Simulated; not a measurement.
# Li3Pb, r2SCAN: a self-consistent calculation at fixed positions

Program: an electronic-structure code (development build), plane waves with its own PAW datasets. The cell is a known structure type with other elements put in, at an estimated volume. It was generated, and needn't be a real material.

## Input

Lengths are in Å, energies in eV and positions fractional. Keys for the starting density, mixing and convergence are left out.

```yaml
crystal:
  lattice:
    - [0.0, 3.338912, 3.338912]
    - [3.338912, 0.0, 3.338912]
    - [3.338912, 3.338912, 0.0]
  atoms:
    - { symbol: Li, position: [0.25, 0.25, 0.25] }
    - { symbol: Li, position: [0.75, 0.75, 0.75] }
    - { symbol: Pb, position: [0.0, 0.0, 0.0] }
    - { symbol: Li, position: [0.5, 0.5, 0.5] }
kpoints:
  mp_grid: { grid: [5, 5, 5], shift: [0.0, 0.0, 0.0] }
magnetization:
  spin_polarized: false
scf:
  occupations: { method: fermi_dirac, width: 0.0401 }
  lower_state_search: "off"
hamiltonian:
  pseudopotentials: { kind: paw }
  xc: r2scan
basis:
  ecutwfc: 500
```

## Result

- Free energy: -12537.8429 eV per cell, -3134.4607 eV per atom (its zero depends on the PAW datasets)
- Energy extrapolated to zero smearing: -12537.8362 eV per cell
- Valence electrons: 23
- k-points at the start of the run: 10
- Spin: not polarised

Electrons near each atom are the smooth valence density's integral over a sphere (radii in Å: Li 1.40, Pb 1.40). The spheres may overlap, only waves up to 11 Å⁻¹ are summed, and the values aren't ionic charges.

| Atom | Electrons |
|---|---|
| Li 1 | 2.69 |
| Li 2 | 2.69 |
| Pb 3 | 12.14 |
| Li 4 | 2.51 |

Long-wave Fourier components of the smooth valence density, as its integral over the cell times exp(-iG·r), in electrons:

| h k l | d, Å | Re | Im |
|---|---|---|---|
| 0 0 1 | 3.855 | 7.33 | 0.00 |
| 0 1 0 | 3.855 | 7.33 | 0.00 |
| 1 0 0 | 3.855 | 7.33 | 0.00 |
| 1 1 1 | 3.855 | 7.33 | 0.00 |
| 0 1 1 | 3.339 | 6.34 | 0.00 |
| 1 0 1 | 3.339 | 6.34 | 0.00 |
| 1 1 0 | 3.339 | 6.34 | 0.00 |
| 1 2 1 | 2.361 | 10.3 | 0.00 |
| 2 1 1 | 2.361 | 10.3 | 0.00 |
| 0 1 -1 | 2.361 | 10.3 | 0.00 |
| 1 0 -1 | 2.361 | 10.3 | 0.00 |
| 1 1 2 | 2.361 | 10.3 | 0.00 |
| 1 -1 0 | 2.361 | 10.3 | 0.00 |
| 0 1 2 | 2.013 | 2.76 | 0.00 |

This state isn't known to be the ground state.
